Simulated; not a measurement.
# InKF6Cs2, PBE: a self-consistent calculation at fixed positions

Program: an electronic-structure code (development build), plane waves with its own PAW datasets. The cell is a known structure type with other elements put in, then strained and with its atoms displaced. It was generated, and needn't be a real material.

## Input

Lengths are in Å, energies in eV and positions fractional. Keys for the starting density, mixing and convergence are left out.

```yaml
crystal:
  lattice:
    - [-0.003916, 4.641368, 4.649488]
    - [4.63951, 0.021688, 4.623883]
    - [4.659536, 4.635789, 0.001663]
  atoms:
    - { symbol: In, position: [0.032865, 0.990963, 0.970545] }
    - { symbol: K, position: [0.48691, 0.524681, 0.525373] }
    - { symbol: F, position: [0.794732, 0.204419, 0.211562] }
    - { symbol: F, position: [0.243592, 0.757335, 0.220694] }
    - { symbol: F, position: [0.245255, 0.761913, 0.767329] }
    - { symbol: F, position: [0.770099, 0.2425, 0.732898] }
    - { symbol: F, position: [0.201372, 0.221753, 0.813126] }
    - { symbol: F, position: [0.750157, 0.754589, 0.221981] }
    - { symbol: Cs, position: [0.236374, 0.256263, 0.256999] }
    - { symbol: Cs, position: [0.745533, 0.74232, 0.752545] }
kpoints:
  mp_grid: { grid: [4, 4, 4], shift: [0.5, 0.0, 0.5] }
magnetization:
  spin_polarized: false
scf:
  occupations: { method: fermi_dirac }
  lower_state_search: "off"
hamiltonian:
  pseudopotentials: { kind: paw }
  xc: pbe
basis:
  ecutwfc: 420
```

## Result

- Free energy: -23336.8469 eV per cell, -2333.6847 eV per atom (its zero depends on the PAW datasets)
- Energy extrapolated to zero smearing: -23336.8469 eV per cell
- Valence electrons: 82
- k-points at the start of the run: 32
- Spin: not polarised

Electrons near each atom are the smooth valence density's integral over a sphere (radii in Å: In 1.40, K 1.40, F 0.96, Cs 1.40). The spheres may overlap, only waves up to 11 Å⁻¹ are summed, and the values aren't ionic charges.

| Atom | Electrons |
|---|---|
| In 1 | 11.75 |
| K 2 | 8.02 |
| F 3 | 6.68 |
| F 4 | 6.69 |
| F 5 | 6.74 |
| F 6 | 6.68 |
| F 7 | 6.77 |
| F 8 | 6.67 |
| Cs 9 | 6.69 |
| Cs 10 | 6.69 |

Long-wave Fourier components of the smooth valence density, as its integral over the cell times exp(-iG·r), in electrons:

| h k l | d, Å | Re | Im |
|---|---|---|---|
| 1 0 0 | 5.369 | 8.45 | -2.54 |
| 1 1 1 | 5.363 | 6.91 | 2.22 |
| 0 0 1 | 5.361 | 9.44 | 2.73 |
| 0 1 0 | 5.330 | 7.03 | 2.04 |
| 0 1 1 | 4.651 | 18.7 | -0.14 |
| 1 1 0 | 4.636 | 19.2 | -6.22 |
| 1 0 1 | 4.628 | 18.5 | -2.56 |
| 1 0 -1 | 3.292 | 10.3 | -3.93 |
| 1 1 2 | 3.286 | 9.14 | -4.33 |
| 2 1 1 | 3.285 | 9.40 | -6.21 |
| 1 2 1 | 3.275 | 9.65 | -3.69 |
| 1 -1 0 | 3.275 | 9.50 | 3.50 |
| 0 1 -1 | 3.265 | 10.0 | -0.58 |
| 0 1 2 | 2.808 | 2.38 | 3.24 |

This state isn't known to be the ground state.
